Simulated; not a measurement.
# TlClO4, LDA: a self-consistent calculation at fixed positions

Program: an electronic-structure code (development build), plane waves with its own PAW datasets. The cell is strained, with displaced atoms. It was generated, and needn't be a real material.

## Input

Lengths are in Å, energies in eV and positions fractional. Keys for the starting density, mixing and convergence are left out.

```yaml
crystal:
  lattice:
    - [-0.001461, 3.883681, 3.875785]
    - [3.878448, -0.007934, 3.882258]
    - [3.870098, 3.881804, 0.000416]
  atoms:
    - { symbol: Tl, position: [0.478937, 0.525633, 0.504536] }
    - { symbol: Cl, position: [0.995888, 0.989529, 0.009535] }
    - { symbol: O, position: [0.130569, 0.130933, 0.129904] }
    - { symbol: O, position: [0.621585, 0.121954, 0.129299] }
    - { symbol: O, position: [0.125623, 0.133477, 0.619069] }
    - { symbol: O, position: [0.121464, 0.63031, 0.125754] }
kpoints:
  mp_grid: { grid: [4, 4, 4], shift: [0.5, 0.5, 0.0] }
magnetization:
  spin_polarized: true
scf:
  occupations: { method: fermi_dirac }
hamiltonian:
  pseudopotentials: { kind: paw }
  xc: lda
basis:
  ecutwfc: 420
```

## Result

- Free energy: -14399.2216 eV per cell, -2399.8703 eV per atom (its zero depends on the PAW datasets)
- Energy extrapolated to zero smearing: -14399.2201 eV per cell
- Valence electrons: 44
- k-points at the start of the run: 32
- Spin: collinear, with every site's spin moment under 0.01 μB

Electrons near each atom are the smooth valence density's integral over a sphere (radii in Å: Tl 1.40, Cl 1.28, O 0.95). The spheres may overlap, only waves up to 11 Å⁻¹ are summed, and the values aren't ionic charges.

| Atom | Electrons |
|---|---|
| Tl 1 | 11.06 |
| Cl 2 | 7.39 |
| O 3 | 5.40 |
| O 4 | 5.49 |
| O 5 | 5.42 |
| O 6 | 5.56 |

Long-wave Fourier components of the smooth valence density, as its integral over the cell times exp(-iG·r), in electrons:

| h k l | d, Å | Re | Im |
|---|---|---|---|
| 0 1 0 | 4.489 | 2.64 | -5.77 |
| 1 0 0 | 4.479 | 2.56 | -8.65 |
| 1 1 1 | 4.477 | 2.31 | 8.36 |
| 0 0 1 | 4.476 | 2.22 | -7.74 |
| 1 0 1 | 3.887 | 12.4 | 0.77 |
| 1 1 0 | 3.879 | 12.0 | 0.07 |
| 0 1 1 | 3.875 | 12.5 | -1.60 |
| 0 1 -1 | 2.748 | 8.64 | 0.16 |
| 1 -1 0 | 2.748 | 8.44 | 1.68 |
| 1 2 1 | 2.744 | 8.57 | -0.48 |
| 2 1 1 | 2.743 | 8.72 | 0.97 |
| 1 1 2 | 2.741 | 8.73 | -0.27 |
| 1 0 -1 | 2.739 | 8.60 | 1.29 |
| 1 -1 1 | 2.346 | -8.33 | 3.24 |

This state isn't known to be the ground state.
